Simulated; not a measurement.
# Ag2P2Eu2, PBE: a self-consistent calculation at fixed positions

Program: an electronic-structure code (development build), plane waves with its own PAW datasets. The cell is strained, with displaced atoms. It was generated, and needn't be a real material.

## Input

Lengths are in Å, energies in eV and positions fractional. Keys for the starting density, mixing and convergence are left out.

```yaml
crystal:
  lattice:
    - [2.222735, 3.709027, -0.131324]
    - [-2.222066, 3.708641, -0.11155]
    - [-0.03625, -0.257061, 7.995406]
  atoms:
    - { symbol: Ag, position: [0.325955, 0.303799, 0.75809] }
    - { symbol: Ag, position: [0.673078, 0.701529, 0.273659] }
    - { symbol: P, position: [0.331194, 0.371837, 0.24694] }
    - { symbol: P, position: [0.681699, 0.674662, 0.725191] }
    - { symbol: Eu, position: [0.95436, 0.029563, 0.988749] }
    - { symbol: Eu, position: [0.001251, 0.983023, 0.489572] }
kpoints:
  mp_grid: { grid: [5, 5, 3], shift: [0.0, 0.0, 0.0] }
magnetization:
  spin_polarized: false
scf:
  occupations: { method: fermi_dirac }
  lower_state_search: "off"
hamiltonian:
  pseudopotentials: { kind: paw }
  xc: pbe
basis:
  ecutwfc: 420
```

## Result

- Free energy: -34216.2479 eV per cell, -5702.7080 eV per atom (its zero depends on the PAW datasets)
- Energy extrapolated to zero smearing: -34215.3692 eV per cell
- Valence electrons: 82
- k-points at the start of the run: 38
- Spin: not polarised

Electrons near each atom are the smooth valence density's integral over a sphere (radii in Å: Ag 1.40, P 1.39, Eu 1.40). The spheres may overlap, only waves up to 11 Å⁻¹ are summed, and the values aren't ionic charges.

| Atom | Electrons |
|---|---|
| Ag 1 | 18.26 |
| Ag 2 | 18.27 |
| P 3 | 4.54 |
| P 4 | 4.57 |
| Eu 5 | 14.72 |
| Eu 6 | 14.78 |

Long-wave Fourier components of the smooth valence density, as its integral over the cell times exp(-iG·r), in electrons:

| h k l | d, Å | Re | Im |
|---|---|---|---|
| 0 0 1 | 7.982 | -2.35 | 0.20 |
| 0 0 2 | 3.991 | -11.0 | 8.16 |
| 0 1 0 | 3.812 | 10.5 | -0.28 |
| 1 0 0 | 3.811 | 6.70 | 3.25 |
| 1 1 0 | 3.703 | 0.17 | 3.04 |
| 1 0 -1 | 3.495 | -19.7 | 0.09 |
| 0 1 -1 | 3.474 | -22.2 | -6.34 |
| 1 1 -1 | 3.446 | 16.8 | 2.86 |
| 0 1 1 | 3.406 | 22.8 | -5.96 |
| 1 0 1 | 3.385 | 20.1 | 0.51 |
| 1 1 1 | 3.279 | -14.3 | 1.77 |
| 1 0 -2 | 2.814 | 31.8 | 2.45 |
| 1 1 -2 | 2.807 | 34.4 | 1.48 |
| 0 1 -2 | 2.792 | 28.4 | -1.81 |

This state isn't known to be the ground state.
